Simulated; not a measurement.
# AgAs2Bi6, PBE: a self-consistent calculation at fixed positions

Program: an electronic-structure code (development build), plane waves with its own PAW datasets. The cell is disordered. It was generated, and needn't be a real material.

## Input

Lengths are in Å, energies in eV and positions fractional. Keys for the starting density, mixing and convergence are left out.

```yaml
crystal:
  lattice:
    - [6.714379, -0.258197, 0.318574]
    - [0.85979, 4.3445, -1.407338]
    - [-0.439718, 0.453399, 7.461811]
  atoms:
    - { symbol: Ag, position: [0.551691, 0.853189, 0.478233] }
    - { symbol: As, position: [0.904322, 0.482809, 0.279296] }
    - { symbol: As, position: [0.125875, 0.932813, 0.42642] }
    - { symbol: Bi, position: [0.897313, 0.458262, 0.654787] }
    - { symbol: Bi, position: [0.704199, 0.082373, 0.861849] }
    - { symbol: Bi, position: [0.508788, 0.70373, 0.064761] }
    - { symbol: Bi, position: [0.335978, 0.329634, 0.288856] }
    - { symbol: Bi, position: [0.056931, 0.768611, 0.026732] }
    - { symbol: Bi, position: [0.254062, 0.116227, 0.800472] }
kpoints:
  mp_grid: { grid: [3, 4, 3], shift: [0.0, 0.0, 0.0] }
magnetization:
  spin_polarized: false
scf:
  occupations: { method: fermi_dirac }
  lower_state_search: "off"
hamiltonian:
  pseudopotentials: { kind: paw }
  xc: pbe
basis:
  ecutwfc: 420
```

## Result

- Free energy: -91677.3669 eV per cell, -10186.3741 eV per atom (its zero depends on the PAW datasets)
- Energy extrapolated to zero smearing: -91677.2927 eV per cell
- Valence electrons: 139
- k-points at the start of the run: 19
- Spin: not polarised

Electrons near each atom are the smooth valence density's integral over a sphere (radii in Å: Ag 1.40, As 1.40, Bi 1.40). The spheres may overlap, only waves up to 11 Å⁻¹ are summed, and the values aren't ionic charges.

| Atom | Electrons |
|---|---|
| Ag 1 | 18.03 |
| As 2 | 13.95 |
| As 3 | 14.04 |
| Bi 4 | 12.93 |
| Bi 5 | 12.99 |
| Bi 6 | 12.95 |
| Bi 7 | 12.91 |
| Bi 8 | 12.95 |
| Bi 9 | 12.92 |

Long-wave Fourier components of the smooth valence density, as its integral over the cell times exp(-iG·r), in electrons:

| h k l | d, Å | Re | Im |
|---|---|---|---|
| 0 0 1 | 7.237 | -5.23 | -8.91 |
| 1 0 0 | 6.664 | 3.28 | -4.06 |
| 1 0 1 | 4.956 | -10.1 | 1.41 |
| 1 0 -1 | 4.851 | 8.75 | -0.75 |
| 0 1 0 | 4.451 | 8.40 | 12.3 |
| 0 1 -1 | 4.317 | -15.4 | -16.1 |
| 1 1 0 | 3.957 | -19.2 | -17.7 |
| 1 1 -1 | 3.837 | 13.0 | 20.4 |
| 0 0 2 | 3.619 | 4.44 | 17.3 |
| 1 -1 0 | 3.489 | -9.33 | -6.95 |
| 1 -1 1 | 3.442 | 1.78 | -7.43 |
| 0 1 1 | 3.420 | 7.13 | 15.7 |
| 2 0 0 | 3.332 | 12.0 | -3.79 |
| 0 1 -2 | 3.244 | 11.0 | 15.8 |

This state isn't known to be the ground state.
